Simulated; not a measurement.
# Cr4Cl8, r2SCAN: a self-consistent calculation at fixed positions

Program: an electronic-structure code (development build), plane waves with its own PAW datasets. The cell matches entry 2310476 of the Crystallography Open Database, at 1.010 times its volume per atom.

## Input

Lengths are in Å, energies in eV and positions fractional. Keys for the starting density, mixing and convergence are left out.

```yaml
crystal:
  lattice:
    - [6.64344634, 5.97719526, 0.0]
    - [6.64344634, -5.97719526, 0.0]
    - [0.0, 0.0, 3.4917978]
  atoms:
    - { symbol: Cr, position: [0.0, 0.0, 0.0], spin: 3.0 }
    - { symbol: Cr, position: [0.5, 0.5, 0.0], spin: 3.0 }
    - { symbol: Cr, position: [0.0, 0.5, 0.5], spin: 3.0 }
    - { symbol: Cr, position: [0.5, 0.0, 0.5], spin: 3.0 }
    - { symbol: Cl, position: [0.3145, 0.0445, 0.0] }
    - { symbol: Cl, position: [0.8145, 0.5445, 0.0] }
    - { symbol: Cl, position: [0.1855, 0.4555, 0.0] }
    - { symbol: Cl, position: [0.6855, 0.9555, 0.0] }
    - { symbol: Cl, position: [0.0445, 0.8145, 0.5] }
    - { symbol: Cl, position: [0.5445, 0.3145, 0.5] }
    - { symbol: Cl, position: [0.4555, 0.6855, 0.5] }
    - { symbol: Cl, position: [0.9555, 0.1855, 0.5] }
kpoints:
  mp_grid: { grid: [2, 2, 5], shift: [0.0, 0.0, 0.0] }
magnetization:
  spin_polarized: true
scf:
  occupations: { method: gaussian, width: 0.012 }
hamiltonian:
  pseudopotentials: { kind: paw }
  xc: r2scan
basis:
  ecutwfc: 500
```

## Result

- Free energy: -22215.7574 eV per cell, -1851.3131 eV per atom (its zero depends on the PAW datasets)
- Energy extrapolated to zero smearing: -22215.7574 eV per cell
- Valence electrons: 112
- k-points at the start of the run: 9
- Spin: collinear
- Total spin moment of the cell: about 16.0 μB

Electrons near each atom are the smooth valence density's integral over a sphere (radii in Å: Cr 1.40, Cl 1.28). The spheres may overlap, only waves up to 11 Å⁻¹ are summed, and the values aren't ionic charges. The spin moments are the program's own, from other spheres that don't overlap.

| Atom | Electrons | Spin moment, μB |
|---|---|---|
| Cr 1 | 12.99 | 3.47 |
| Cr 2 | 12.99 | 3.47 |
| Cr 3 | 12.99 | 3.47 |
| Cr 4 | 12.99 | 3.47 |
| Cl 5 | 6.28 | 0.00 |
| Cl 6 | 6.28 | 0.00 |
| Cl 7 | 6.28 | 0.00 |
| Cl 8 | 6.28 | 0.00 |
| Cl 9 | 6.28 | 0.00 |
| Cl 10 | 6.28 | 0.00 |
| Cl 11 | 6.28 | 0.00 |
| Cl 12 | 6.28 | 0.00 |

Long-wave Fourier components of the smooth valence density, as its integral over the cell times exp(-iG·r), in electrons:

| h k l | d, Å | Re | Im |
|---|---|---|---|
| 0 2 0 | 4.443 | 48.1 | 0.00 |
| 2 0 0 | 4.443 | 48.1 | 0.00 |
| 2 2 0 | 3.322 | 33.5 | 0.00 |
| 1 1 1 | 3.091 | 19.5 | 0.00 |
| 1 1 -1 | 3.091 | 19.5 | 0.00 |
| 1 -1 1 | 3.015 | 33.9 | 0.00 |
| 1 -1 -1 | 3.015 | 33.9 | 0.00 |
| 2 -2 0 | 2.989 | 10.5 | 0.00 |
| 3 1 0 | 2.904 | 25.8 | 0.00 |
| 1 3 0 | 2.904 | -25.8 | 0.00 |
| 0 2 1 | 2.745 | 18.8 | 0.00 |
| 0 2 -1 | 2.745 | 18.8 | 0.00 |
| 2 0 1 | 2.745 | -18.8 | 0.00 |
| 2 0 -1 | 2.745 | -18.8 | 0.00 |

This state isn't known to be the ground state.
